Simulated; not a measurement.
# Pt3Er3In3, a composed functional: a self-consistent calculation at fixed positions

Program: an electronic-structure code (development build), plane waves with its own PAW datasets. The cell matches entry 1524356 of the Crystallography Open Database, at 1.018 times its volume per atom.

## Input

Lengths are in Å, energies in eV and positions fractional. Keys for the starting density, mixing and convergence are left out.

```yaml
crystal:
  lattice:
    - [7.614879, 0.0, 0.0]
    - [-3.80744, 6.594683, 0.0]
    - [0.0, 0.0, 3.812973]
  atoms:
    - { symbol: Pt, position: [0.3333, 0.6667, 0.0] }
    - { symbol: Pt, position: [0.6667, 0.3333, 0.0] }
    - { symbol: Er, position: [0.585, 0.0, 0.5] }
    - { symbol: Er, position: [0.415, 0.415, 0.5] }
    - { symbol: Er, position: [0.0, 0.585, 0.5] }
    - { symbol: Pt, position: [0.0, 0.0, 0.5] }
    - { symbol: In, position: [0.245, 0.0, 0.0] }
    - { symbol: In, position: [0.755, 0.755, 0.0] }
    - { symbol: In, position: [0.0, 0.245, 0.0] }
kpoints:
  mp_grid: { grid: [3, 3, 5], shift: [0.0, 0.0, 0.5] }
magnetization:
  spin_polarized: false
scf:
  occupations: { method: fermi_dirac }
  lower_state_search: "off"
hamiltonian:
  pseudopotentials: { kind: paw }
  xc: { exchange: { rpbe: 0.55, rpw86: 0.45 }, correlation: pbesol }
basis:
  ecutwfc: 420
```

## Result

- Free energy: -91060.4885 eV per cell, -10117.8321 eV per atom (its zero depends on the PAW datasets)
- Energy extrapolated to zero smearing: -91059.6481 eV per cell
- Valence electrons: 159
- k-points at the start of the run: 12
- Spin: not polarised

Electrons near each atom are the smooth valence density's integral over a sphere (radii in Å: Pt 1.40, Er 1.40, In 1.40). The spheres may overlap, only waves up to 11 Å⁻¹ are summed, and the values aren't ionic charges.

| Atom | Electrons |
|---|---|
| Pt 1 | 17.04 |
| Pt 2 | 17.04 |
| Er 3 | 20.05 |
| Er 4 | 20.05 |
| Er 5 | 20.05 |
| Pt 6 | 17.24 |
| In 7 | 11.67 |
| In 8 | 11.67 |
| In 9 | 11.67 |

Long-wave Fourier components of the smooth valence density, as its integral over the cell times exp(-iG·r), in electrons:

| h k l | d, Å | Re | Im |
|---|---|---|---|
| 1 0 0 | 6.595 | -2.20 | 0.00 |
| 0 1 0 | 6.595 | -2.20 | 0.00 |
| 1 -1 0 | 6.595 | -2.22 | 0.00 |
| 0 0 1 | 3.813 | -9.48 | 0.00 |
| 1 1 0 | 3.807 | 10.2 | 13.9 |
| 2 -1 0 | 3.807 | 10.2 | -13.9 |
| 1 -2 0 | 3.807 | 10.2 | 13.9 |
| 1 0 1 | 3.301 | -3.92 | 0.00 |
| 1 0 -1 | 3.301 | -3.92 | 0.00 |
| 0 1 1 | 3.301 | -3.92 | 0.00 |
| 0 1 -1 | 3.301 | -3.92 | 0.00 |
| 1 -1 1 | 3.301 | -3.93 | 0.00 |
| 1 -1 -1 | 3.301 | -3.93 | 0.00 |
| 2 0 0 | 3.297 | 22.1 | 0.00 |

This state isn't known to be the ground state.
